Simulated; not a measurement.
# Se4Y4F4, PBE: a self-consistent calculation at fixed positions

Program: an electronic-structure code (development build), plane waves with its own PAW datasets. The cell is strained, with displaced atoms. It was generated, and needn't be a real material.

## Input

Lengths are in Å, energies in eV and positions fractional. Keys for the starting density, mixing and convergence are left out.

```yaml
crystal:
  lattice:
    - [9.922252, 0.281574, 0.085429]
    - [0.179364, 6.4238, -0.15786]
    - [0.035165, -0.102007, 3.969432]
  atoms:
    - { symbol: Se, position: [0.404198, 0.24292, 0.302745] }
    - { symbol: Se, position: [0.582867, 0.804323, 0.789577] }
    - { symbol: Se, position: [0.936393, 0.254415, 0.231321] }
    - { symbol: Se, position: [0.076706, 0.751491, 0.738629] }
    - { symbol: "Y", position: [0.165412, 0.012664, 0.280124] }
    - { symbol: "Y", position: [0.831261, 0.942094, 0.788384] }
    - { symbol: "Y", position: [0.661021, 0.473922, 0.261275] }
    - { symbol: "Y", position: [0.331246, 0.547192, 0.773387] }
    - { symbol: F, position: [0.462771, 0.086362, 0.707329] }
    - { symbol: F, position: [0.536618, 0.924339, 0.295064] }
    - { symbol: F, position: [0.972227, 0.387359, 0.766192] }
    - { symbol: F, position: [0.02657, 0.596368, 0.284059] }
kpoints:
  mp_grid: { grid: [2, 3, 5], shift: [0.5, 0.0, 0.0] }
magnetization:
  spin_polarized: false
scf:
  occupations: { method: fermi_dirac }
  lower_state_search: "off"
hamiltonian:
  pseudopotentials: { kind: paw }
  xc: pbe
basis:
  ecutwfc: 420
```

## Result

- Free energy: -40504.4350 eV per cell, -3375.3696 eV per atom (its zero depends on the PAW datasets)
- Energy extrapolated to zero smearing: -40504.3413 eV per cell
- Valence electrons: 136
- k-points at the start of the run: 15
- Spin: not polarised

Electrons near each atom are the smooth valence density's integral over a sphere (radii in Å: Se 1.40, Y 1.40, F 0.96). The spheres may overlap, only waves up to 11 Å⁻¹ are summed, and the values aren't ionic charges.

| Atom | Electrons |
|---|---|
| Se 1 | 15.19 |
| Se 2 | 15.15 |
| Se 3 | 15.06 |
| Se 4 | 15.25 |
| Y 5 | 8.92 |
| Y 6 | 8.91 |
| Y 7 | 8.76 |
| Y 8 | 8.85 |
| F 9 | 6.73 |
| F 10 | 6.71 |
| F 11 | 6.67 |
| F 12 | 6.68 |

Long-wave Fourier components of the smooth valence density, as its integral over the cell times exp(-iG·r), in electrons:

| h k l | d, Å | Re | Im |
|---|---|---|---|
| 1 0 0 | 9.909 | 1.79 | -2.33 |
| 0 1 0 | 6.410 | 6.21 | 1.92 |
| 1 1 0 | 5.527 | -12.2 | 1.64 |
| 1 -1 0 | 5.247 | -7.29 | 1.36 |
| 2 0 0 | 4.955 | 37.4 | -0.89 |
| 2 1 0 | 4.033 | 44.4 | -6.08 |
| 0 0 1 | 3.965 | -3.52 | 0.35 |
| 2 -1 0 | 3.816 | -38.9 | -1.06 |
| 1 0 1 | 3.707 | 2.18 | 5.35 |
| 1 0 -1 | 3.657 | 5.10 | 7.08 |
| 0 1 -1 | 3.452 | 36.9 | 0.64 |
| 3 0 0 | 3.303 | 9.54 | 0.01 |
| 0 1 1 | 3.298 | -38.9 | 7.73 |
| 1 1 -1 | 3.274 | 21.9 | -3.48 |

This state isn't known to be the ground state.
